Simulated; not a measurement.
# Tb4Ru3LuAs4O4, PBE: a self-consistent calculation at fixed positions

Program: an electronic-structure code (development build), plane waves with its own PAW datasets. The cell is a crystal's, with a point defect. It was generated, and needn't be a real material.

## Input

Lengths are in Å, energies in eV and positions fractional. Keys for the starting density, mixing and convergence are left out.

```yaml
crystal:
  lattice:
    - [8.311101, -0.009216, 0.007166]
    - [-0.004608, 4.165114, -0.014943]
    - [4.162734, -0.034569, 8.394932]
  atoms:
    - { symbol: Tb, position: [0.061662, 0.233159, 0.137709] }
    - { symbol: Tb, position: [0.559138, 0.266628, 0.136062] }
    - { symbol: Tb, position: [0.439485, 0.749506, 0.874384] }
    - { symbol: Tb, position: [0.943604, 0.756471, 0.86088] }
    - { symbol: Ru, position: [0.127866, 0.250349, 0.497143] }
    - { symbol: Ru, position: [0.626132, 0.2444, 0.49849] }
    - { symbol: Lu, position: [0.382623, 0.745734, 0.495309] }
    - { symbol: Ru, position: [0.886143, 0.741135, 0.494611] }
    - { symbol: As, position: [0.294098, 0.23291, 0.666207] }
    - { symbol: As, position: [0.788062, 0.257066, 0.658928] }
    - { symbol: As, position: [0.207392, 0.752673, 0.334061] }
    - { symbol: As, position: [0.711602, 0.750087, 0.332897] }
    - { symbol: O, position: [0.373847, 0.256019, 0.999952] }
    - { symbol: O, position: [0.878253, 0.242494, 0.9973] }
    - { symbol: O, position: [0.129284, 0.745896, 0.000282] }
    - { symbol: O, position: [0.624567, 0.74778, 0.994809] }
kpoints:
  mp_grid: { grid: [3, 4, 2], shift: [0.5, 0.0, 0.5] }
magnetization:
  spin_polarized: false
scf:
  occupations: { method: fermi_dirac }
  lower_state_search: "off"
hamiltonian:
  pseudopotentials: { kind: paw }
  xc: pbe
basis:
  ecutwfc: 420
```

## Result

- Free energy: -93834.0124 eV per cell, -5864.6258 eV per atom (its zero depends on the PAW datasets)
- Energy extrapolated to zero smearing: -93832.3655 eV per cell
- Valence electrons: 233
- k-points at the start of the run: 12
- Spin: not polarised

Electrons near each atom are the smooth valence density's integral over a sphere (radii in Å: Tb 1.40, Ru 1.40, Lu 1.40, As 1.40, O 0.95). The spheres may overlap, only waves up to 11 Å⁻¹ are summed, and the values aren't ionic charges.

| Atom | Electrons |
|---|---|
| Tb 1 | 16.80 |
| Tb 2 | 16.80 |
| Tb 3 | 16.86 |
| Tb 4 | 16.78 |
| Ru 5 | 15.23 |
| Ru 6 | 15.28 |
| Lu 7 | 23.44 |
| Ru 8 | 15.21 |
| As 9 | 14.41 |
| As 10 | 14.30 |
| As 11 | 14.42 |
| As 12 | 14.36 |
| O 13 | 5.64 |
| O 14 | 5.61 |
| O 15 | 5.62 |
| O 16 | 5.63 |

Long-wave Fourier components of the smooth valence density, as its integral over the cell times exp(-iG·r), in electrons:

| h k l | d, Å | Re | Im |
|---|---|---|---|
| 0 0 1 | 8.391 | -27.4 | -2.36 |
| 1 0 1 | 7.453 | 4.74 | 4.71 |
| 1 0 0 | 7.443 | -6.34 | -6.84 |
| 1 0 2 | 4.644 | -7.39 | -5.62 |
| 1 0 -1 | 4.637 | 5.25 | 4.32 |
| 0 0 2 | 4.196 | 48.2 | 2.75 |
| 0 1 0 | 4.165 | 0.54 | 8.14 |
| 2 0 1 | 4.155 | -2.48 | -7.78 |
| 0 1 -1 | 3.741 | 0.89 | -7.56 |
| 2 0 2 | 3.726 | -0.71 | 10.2 |
| 2 0 0 | 3.721 | 2.41 | 7.28 |
| 0 1 1 | 3.720 | 0.12 | -5.81 |
| 1 -1 1 | 3.644 | 9.61 | -5.93 |
| 1 1 0 | 3.636 | 8.12 | -6.88 |

This state isn't known to be the ground state.
